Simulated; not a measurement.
# CuFeF2, r2SCAN: a self-consistent calculation at fixed positions

Program: an electronic-structure code (development build), plane waves with its own PAW datasets. The cell is a known structure type with other elements put in, then strained and with its atoms displaced. It was generated, and needn't be a real material.

## Input

Lengths are in Å, energies in eV and positions fractional. Keys for the starting density, mixing and convergence are left out.

```yaml
crystal:
  lattice:
    - [0.835501, -3.017935, -0.054355]
    - [0.053049, 1.578867, -2.782725]
    - [5.703314, 3.034809, -0.057442]
  atoms:
    - { symbol: Cu, position: [0.090795, 0.047926, 0.003059] }
    - { symbol: Fe, position: [0.501825, 0.469684, 0.505222] }
    - { symbol: F, position: [0.075844, 0.826594, 0.327293] }
    - { symbol: F, position: [0.863208, 0.088035, 0.697714] }
kpoints:
  mp_grid: { grid: [6, 6, 3], shift: [0.5, 0.0, 0.5] }
magnetization:
  spin_polarized: false
scf:
  occupations: { method: fermi_dirac }
  lower_state_search: "off"
hamiltonian:
  pseudopotentials: { kind: paw }
  xc: r2scan
basis:
  ecutwfc: 500
```

## Result

- Free energy: -12732.9948 eV per cell, -3183.2487 eV per atom (its zero depends on the PAW datasets)
- Energy extrapolated to zero smearing: -12732.9550 eV per cell
- Valence electrons: 49
- k-points at the start of the run: 54
- Spin: not polarised

Electrons near each atom are the smooth valence density's integral over a sphere (radii in Å: Cu 1.40, Fe 1.40, F 0.96). The spheres may overlap, only waves up to 11 Å⁻¹ are summed, and the values aren't ionic charges.

| Atom | Electrons |
|---|---|
| Cu 1 | 18.36 |
| Fe 2 | 15.30 |
| F 3 | 6.72 |
| F 4 | 6.72 |

Long-wave Fourier components of the smooth valence density, as its integral over the cell times exp(-iG·r), in electrons:

| h k l | d, Å | Re | Im |
|---|---|---|---|
| 0 0 1 | 6.205 | -2.02 | 0.54 |
| 0 0 2 | 3.103 | 18.9 | -0.14 |
| 0 1 0 | 2.802 | 9.53 | -4.37 |
| 1 0 0 | 2.768 | 8.88 | -5.87 |
| 0 1 1 | 2.744 | 28.0 | -1.91 |
| 1 -1 -1 | 2.671 | 11.8 | -1.58 |
| 1 0 -1 | 2.646 | 24.8 | -6.26 |
| 1 -1 0 | 2.596 | 24.1 | -5.77 |
| 1 0 1 | 2.424 | 12.6 | -8.68 |
| 0 1 -1 | 2.398 | 13.8 | -4.45 |
| 1 -1 -2 | 2.332 | 14.9 | -4.84 |
| 0 1 2 | 2.293 | -6.57 | -6.41 |
| 1 0 -2 | 2.198 | -6.76 | -9.70 |
| 1 -1 1 | 2.189 | -5.34 | -0.07 |

This state isn't known to be the ground state.
